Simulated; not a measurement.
# PdRb2Br6, r2SCAN: a self-consistent calculation at fixed positions

Program: an electronic-structure code (development build), plane waves with its own PAW datasets. The cell is disordered. It was generated, and needn't be a real material.

## Input

Lengths are in Å, energies in eV and positions fractional. Keys for the starting density, mixing and convergence are left out.

```yaml
crystal:
  lattice:
    - [6.130309, -0.222357, -0.16167]
    - [-0.502672, 6.322617, 0.878978]
    - [0.906834, 1.10675, 6.960581]
  atoms:
    - { symbol: Pd, position: [0.288525, 0.611118, 0.009316] }
    - { symbol: Rb, position: [0.019009, 0.544811, 0.507706] }
    - { symbol: Rb, position: [0.442839, 0.196948, 0.78704] }
    - { symbol: Br, position: [0.706153, 0.773942, 0.775743] }
    - { symbol: Br, position: [0.464248, 0.874228, 0.237806] }
    - { symbol: Br, position: [0.684984, 0.403404, 0.185683] }
    - { symbol: Br, position: [0.260891, 0.203564, 0.306772] }
    - { symbol: Br, position: [0.963037, 0.886731, 0.03289] }
    - { symbol: Br, position: [0.831441, 0.024195, 0.36409] }
kpoints:
  mp_grid: { grid: [3, 3, 3], shift: [0.5, 0.5, 0.0] }
magnetization:
  spin_polarized: false
scf:
  occupations: { method: fermi_dirac, width: 0.0767 }
  lower_state_search: "off"
hamiltonian:
  pseudopotentials: { kind: paw }
  xc: r2scan
basis:
  ecutwfc: 500
```

## Result

- Free energy: -30300.9398 eV per cell, -3366.7711 eV per atom (its zero depends on the PAW datasets)
- Energy extrapolated to zero smearing: -30300.8792 eV per cell
- Valence electrons: 78
- k-points at the start of the run: 14
- Spin: not polarised

Electrons near each atom are the smooth valence density's integral over a sphere (radii in Å: Pd 1.40, Rb 1.40, Br 1.40). The spheres may overlap, only waves up to 11 Å⁻¹ are summed, and the values aren't ionic charges.

| Atom | Electrons |
|---|---|
| Pd 1 | 16.99 |
| Rb 2 | 7.47 |
| Rb 3 | 7.46 |
| Br 4 | 6.07 |
| Br 5 | 6.12 |
| Br 6 | 6.06 |
| Br 7 | 6.07 |
| Br 8 | 6.08 |
| Br 9 | 6.05 |

Long-wave Fourier components of the smooth valence density, as its integral over the cell times exp(-iG·r), in electrons:

| h k l | d, Å | Re | Im |
|---|---|---|---|
| 0 0 1 | 6.763 | 14.4 | -10.1 |
| 0 1 0 | 6.080 | -5.09 | 9.62 |
| 1 0 0 | 6.038 | -4.88 | -8.94 |
| 0 1 1 | 5.371 | -8.50 | 9.81 |
| 1 0 1 | 4.840 | -10.8 | -14.3 |
| 1 -1 0 | 4.650 | -2.54 | 6.57 |
| 1 0 -1 | 4.229 | -7.30 | -9.11 |
| 1 -1 -1 | 4.066 | -3.36 | 3.98 |
| 1 1 0 | 3.993 | 0.74 | 13.9 |
| 0 1 -1 | 3.979 | -4.35 | 12.4 |
| 1 1 1 | 3.962 | 11.7 | -0.92 |
| 1 -1 1 | 3.634 | 4.24 | 9.45 |
| 0 1 2 | 3.410 | -10.8 | 20.7 |
| 0 0 2 | 3.381 | 4.21 | 2.56 |

This state isn't known to be the ground state.
